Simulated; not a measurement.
# Cs2BiW4, a composed functional: a self-consistent calculation at fixed positions

Program: an electronic-structure code (development build), plane waves with its own PAW datasets. The cell is a known structure type with other elements put in, at an estimated volume. It was generated, and needn't be a real material.

## Input

Lengths are in Å, energies in eV and positions fractional. Keys for the starting density, mixing and convergence are left out.

```yaml
crystal:
  lattice:
    - [0.0, 4.998891, 0.0]
    - [4.998891, 0.0, 0.0]
    - [2.499445, 2.499445, -8.021034]
  atoms:
    - { symbol: Cs, position: [0.357, 0.357, 0.286] }
    - { symbol: Cs, position: [0.643, 0.643, 0.714] }
    - { symbol: Bi, position: [0.0, 0.0, 0.0] }
    - { symbol: W, position: [0.149, 0.149, 0.702] }
    - { symbol: W, position: [0.851, 0.851, 0.298] }
    - { symbol: W, position: [0.5, 0.0, 0.0] }
    - { symbol: W, position: [0.0, 0.5, 0.0] }
kpoints:
  mp_grid: { grid: [4, 4, 3], shift: [0.5, 0.5, 0.0] }
magnetization:
  spin_polarized: false
scf:
  occupations: { method: methfessel_paxton, width: 0.0614 }
  lower_state_search: "off"
hamiltonian:
  pseudopotentials: { kind: paw }
  xc: { exchange: { pbe: 0.19, b88: 0.81 }, correlation: pbe }
basis:
  ecutwfc: 420
```

## Result

- Free energy: -65445.3470 eV per cell, -9349.3353 eV per atom (its zero depends on the PAW datasets)
- Energy extrapolated to zero smearing: -65445.3472 eV per cell
- Valence electrons: 89
- k-points at the start of the run: 16
- Spin: not polarised

Electrons near each atom are the smooth valence density's integral over a sphere (radii in Å: Cs 1.40, Bi 1.40, W 1.40). The spheres may overlap, only waves up to 11 Å⁻¹ are summed, and the values aren't ionic charges.

| Atom | Electrons |
|---|---|
| Cs 1 | 6.74 |
| Cs 2 | 6.74 |
| Bi 3 | 14.04 |
| W 4 | 12.27 |
| W 5 | 12.27 |
| W 6 | 12.36 |
| W 7 | 12.36 |

Long-wave Fourier components of the smooth valence density, as its integral over the cell times exp(-iG·r), in electrons:

| h k l | d, Å | Re | Im |
|---|---|---|---|
| 0 0 1 | 8.021 | 28.0 | 0.00 |
| 0 1 0 | 4.772 | 16.9 | 0.00 |
| 0 1 1 | 4.772 | 16.9 | 0.00 |
| 1 0 0 | 4.772 | 16.9 | 0.00 |
| 1 0 1 | 4.772 | 16.9 | 0.00 |
| 0 0 2 | 4.011 | 4.81 | 0.00 |
| 0 1 2 | 3.652 | 0.29 | 0.00 |
| 0 1 -1 | 3.652 | 0.30 | 0.00 |
| 1 0 2 | 3.652 | 0.29 | 0.00 |
| 1 0 -1 | 3.652 | 0.30 | 0.00 |
| 1 -1 0 | 3.535 | 17.0 | 0.00 |
| 1 1 1 | 3.535 | 17.0 | 0.00 |
| 1 -1 1 | 3.235 | -13.3 | 0.00 |
| 1 1 0 | 3.235 | -13.3 | 0.00 |

This state isn't known to be the ground state.
